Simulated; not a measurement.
# Ce2C4B4, PBE: a self-consistent calculation at fixed positions

Program: an electronic-structure code (development build), plane waves with its own PAW datasets. The cell is a slab in vacuum. It was generated, and needn't be a real material.

## Input

Lengths are in Å, energies in eV and positions fractional. Keys for the starting density, mixing and convergence are left out.

```yaml
crystal:
  lattice:
    - [3.842808, 0.0, 0.0]
    - [0.140666, 7.669312, 0.0]
    - [0.0, 0.0, 10.966784]
  atoms:
    - { symbol: Ce, position: [0.996115, 0.947505, 0.024251] }
    - { symbol: Ce, position: [0.005397, 0.451088, 0.026949] }
    - { symbol: C, position: [0.500114, 0.695437, 0.311089] }
    - { symbol: C, position: [0.519848, 0.04399, 0.200266] }
    - { symbol: C, position: [0.497568, 0.704862, 0.090064] }
    - { symbol: C, position: [0.507245, 0.361641, 0.188484] }
    - { symbol: B, position: [0.49671, 0.201664, 0.111929] }
    - { symbol: B, position: [0.506213, 0.828594, 0.20738] }
    - { symbol: B, position: [0.514925, 0.199513, 0.297055] }
    - { symbol: B, position: [0.489634, 0.562388, 0.201007] }
kpoints:
  mp_grid: { grid: [5, 3, 1], shift: [0.0, 0.5, 0.0] }
magnetization:
  spin_polarized: false
scf:
  occupations: { method: methfessel_paxton, width: 0.1182 }
  lower_state_search: "off"
hamiltonian:
  pseudopotentials: { kind: paw }
  xc: pbe
basis:
  ecutwfc: 420
```

## Result

- Free energy: -14770.3495 eV per cell, -1477.0349 eV per atom (its zero depends on the PAW datasets)
- Energy extrapolated to zero smearing: -14770.3500 eV per cell
- Valence electrons: 52
- k-points at the start of the run: 8
- Spin: not polarised

Electrons near each atom are the smooth valence density's integral over a sphere (radii in Å: Ce 1.40, C 1.06, B 1.15). The spheres may overlap, only waves up to 11 Å⁻¹ are summed, and the values aren't ionic charges.

| Atom | Electrons |
|---|---|
| Ce 1 | 9.29 |
| Ce 2 | 9.32 |
| C 3 | 3.75 |
| C 4 | 4.11 |
| C 5 | 3.89 |
| C 6 | 4.21 |
| B 7 | 3.55 |
| B 8 | 3.61 |
| B 9 | 2.77 |
| B 10 | 3.66 |

Long-wave Fourier components of the smooth valence density, as its integral over the cell times exp(-iG·r), in electrons:

| h k l | d, Å | Re | Im |
|---|---|---|---|
| 0 0 1 | 10.967 | 28.9 | -26.6 |
| 0 1 0 | 7.669 | -0.80 | 1.80 |
| 0 1 1 | 6.285 | 0.52 | 0.69 |
| 0 1 -1 | 6.285 | -1.02 | -0.37 |
| 0 0 2 | 5.483 | 5.13 | -14.4 |
| 0 1 2 | 4.461 | -1.46 | 1.17 |
| 0 1 -2 | 4.461 | 0.81 | 0.65 |
| 1 0 0 | 3.842 | -6.42 | 0.47 |
| 0 2 0 | 3.835 | 4.72 | 3.54 |
| 0 0 3 | 3.656 | 6.27 | -3.19 |
| 1 0 1 | 3.626 | 7.10 | 13.3 |
| 1 0 -1 | 3.626 | 6.08 | -13.4 |
| 0 2 1 | 3.620 | 6.64 | 7.82 |
| 0 2 -1 | 3.620 | 9.20 | 4.78 |

This state isn't known to be the ground state.
